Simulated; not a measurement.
# Pr2Co2C4, r2SCAN: a self-consistent calculation at fixed positions

Program: an electronic-structure code (development build), plane waves with its own PAW datasets. The cell matches entry 1540893 of the Crystallography Open Database, at 0.961 times its volume per atom.

## Input

Lengths are in Å, energies in eV and positions fractional. Keys for the starting density, mixing and convergence are left out.

```yaml
crystal:
  lattice:
    - [3.65183285, 2.64376711, 0.0]
    - [3.65183285, -2.64376711, 0.0]
    - [1.07475696, 0.0, -5.17614863]
  atoms:
    - { symbol: Pr, position: [0.927, 0.073, 0.0] }
    - { symbol: Pr, position: [0.073, 0.927, 0.5] }
    - { symbol: Co, position: [0.64, 0.762, 0.941] }
    - { symbol: Co, position: [0.762, 0.64, 0.441] }
    - { symbol: C, position: [0.953, 0.593, 0.171] }
    - { symbol: C, position: [0.593, 0.953, 0.671] }
    - { symbol: C, position: [0.002, 0.852, 0.02] }
    - { symbol: C, position: [0.852, 0.002, 0.52] }
kpoints:
  mp_grid: { grid: [4, 4, 4], shift: [0.5, 0.5, 0.0] }
magnetization:
  spin_polarized: false
scf:
  occupations: { method: fermi_dirac }
  lower_state_search: standard
hamiltonian:
  pseudopotentials: { kind: paw }
  xc: r2scan
basis:
  ecutwfc: 500
```

## Result

- Free energy: -24985.9739 eV per cell, -3123.2467 eV per atom (its zero depends on the PAW datasets)
- Energy extrapolated to zero smearing: -24985.8767 eV per cell
- Valence electrons: 76
- k-points at the start of the run: 22
- Spin: not polarised

Electrons near each atom are the smooth valence density's integral over a sphere (radii in Å: Pr 1.40, Co 1.39, C 1.06). The spheres may overlap, only waves up to 11 Å⁻¹ are summed, and the values aren't ionic charges.

| Atom | Electrons |
|---|---|
| Pr 1 | 14.23 |
| Pr 2 | 14.23 |
| Co 3 | 18.38 |
| Co 4 | 18.38 |
| C 5 | 4.89 |
| C 6 | 4.89 |
| C 7 | 8.56 |
| C 8 | 8.56 |

Long-wave Fourier components of the smooth valence density, as its integral over the cell times exp(-iG·r), in electrons:

| h k l | d, Å | Re | Im |
|---|---|---|---|
| 0 1 0 | 4.252 | 12.8 | 30.8 |
| 1 0 0 | 4.252 | 12.8 | 30.8 |
| 1 1 0 | 3.576 | -9.65 | -9.42 |
| 0 1 1 | 3.499 | 5.43 | 7.32 |
| 1 0 1 | 3.499 | -5.43 | -7.32 |
| 0 1 -1 | 3.106 | 5.71 | -7.64 |
| 1 0 -1 | 3.106 | -5.71 | 7.64 |
| 1 -1 0 | 2.644 | 23.5 | 0.00 |
| 0 0 2 | 2.588 | 28.8 | 11.3 |
| 1 -1 1 | 2.354 | -8.18 | 15.7 |
| 1 -1 -1 | 2.354 | 8.18 | 15.7 |
| 0 1 2 | 2.340 | -5.73 | 9.88 |
| 1 0 2 | 2.340 | -5.73 | 9.88 |
| 1 1 2 | 2.334 | 8.95 | -16.4 |

This state isn't known to be the ground state.
